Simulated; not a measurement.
# Pt4As8, PBE: a self-consistent calculation at fixed positions

Program: an electronic-structure code (development build), plane waves with its own PAW datasets. The cell is strained, with displaced atoms. It was generated, and needn't be a real material.

## Input

Lengths are in Å, energies in eV and positions fractional. Keys for the starting density, mixing and convergence are left out.

```yaml
crystal:
  lattice:
    - [5.962445, 0.09414, 0.045674]
    - [0.09414, 5.715479, -0.085138]
    - [0.045674, -0.085138, 5.707214]
  atoms:
    - { symbol: Pt, position: [0.971279, 0.966948, 0.00292] }
    - { symbol: Pt, position: [0.483397, 0.997667, 0.489785] }
    - { symbol: Pt, position: [0.504364, 0.513814, 7.5e-05] }
    - { symbol: Pt, position: [0.025494, 0.511246, 0.510594] }
    - { symbol: As, position: [0.374162, 0.3801, 0.389309] }
    - { symbol: As, position: [0.135013, 0.598826, 0.835693] }
    - { symbol: As, position: [0.883226, 0.094743, 0.595681] }
    - { symbol: As, position: [0.608878, 0.904241, 0.145672] }
    - { symbol: As, position: [0.615342, 0.628616, 0.649542] }
    - { symbol: As, position: [0.919468, 0.43141, 0.104314] }
    - { symbol: As, position: [0.093628, 0.849347, 0.367427] }
    - { symbol: As, position: [0.351948, 0.129803, 0.88932] }
kpoints:
  mp_grid: { grid: [3, 3, 3], shift: [0.5, 0.5, 0.0] }
magnetization:
  spin_polarized: false
scf:
  occupations: { method: fermi_dirac }
  lower_state_search: "off"
hamiltonian:
  pseudopotentials: { kind: paw }
  xc: pbe
basis:
  ecutwfc: 420
```

## Result

- Free energy: -88939.7501 eV per cell, -7411.6458 eV per atom (its zero depends on the PAW datasets)
- Energy extrapolated to zero smearing: -88939.7387 eV per cell
- Valence electrons: 192
- k-points at the start of the run: 14
- Spin: not polarised

Electrons near each atom are the smooth valence density's integral over a sphere (radii in Å: Pt 1.40, As 1.40). The spheres may overlap, only waves up to 11 Å⁻¹ are summed, and the values aren't ionic charges.

| Atom | Electrons |
|---|---|
| Pt 1 | 17.40 |
| Pt 2 | 17.62 |
| Pt 3 | 17.49 |
| Pt 4 | 18.03 |
| As 5 | 14.62 |
| As 6 | 15.28 |
| As 7 | 14.38 |
| As 8 | 14.87 |
| As 9 | 14.56 |
| As 10 | 14.37 |
| As 11 | 14.96 |
| As 12 | 14.32 |

Long-wave Fourier components of the smooth valence density, as its integral over the cell times exp(-iG·r), in electrons:

| h k l | d, Å | Re | Im |
|---|---|---|---|
| 1 0 0 | 5.960 | 3.36 | -5.76 |
| 0 1 0 | 5.711 | -3.06 | 9.67 |
| 0 0 1 | 5.705 | -2.13 | 0.94 |
| 1 1 0 | 4.192 | -8.81 | 12.8 |
| 1 0 1 | 4.155 | 1.00 | 3.95 |
| 0 1 -1 | 4.098 | -3.50 | 6.98 |
| 1 0 -1 | 4.088 | -3.27 | 2.80 |
| 1 -1 0 | 4.058 | 2.38 | 2.97 |
| 0 1 1 | 3.977 | -2.12 | -6.74 |
| 1 1 -1 | 3.396 | 5.74 | -8.72 |
| 1 1 1 | 3.361 | 14.2 | -2.57 |
| 1 -1 1 | 3.359 | 14.2 | 0.75 |
| 1 -1 -1 | 3.257 | 17.6 | -6.74 |
| 2 0 0 | 2.980 | 50.9 | 1.16 |

This state isn't known to be the ground state.
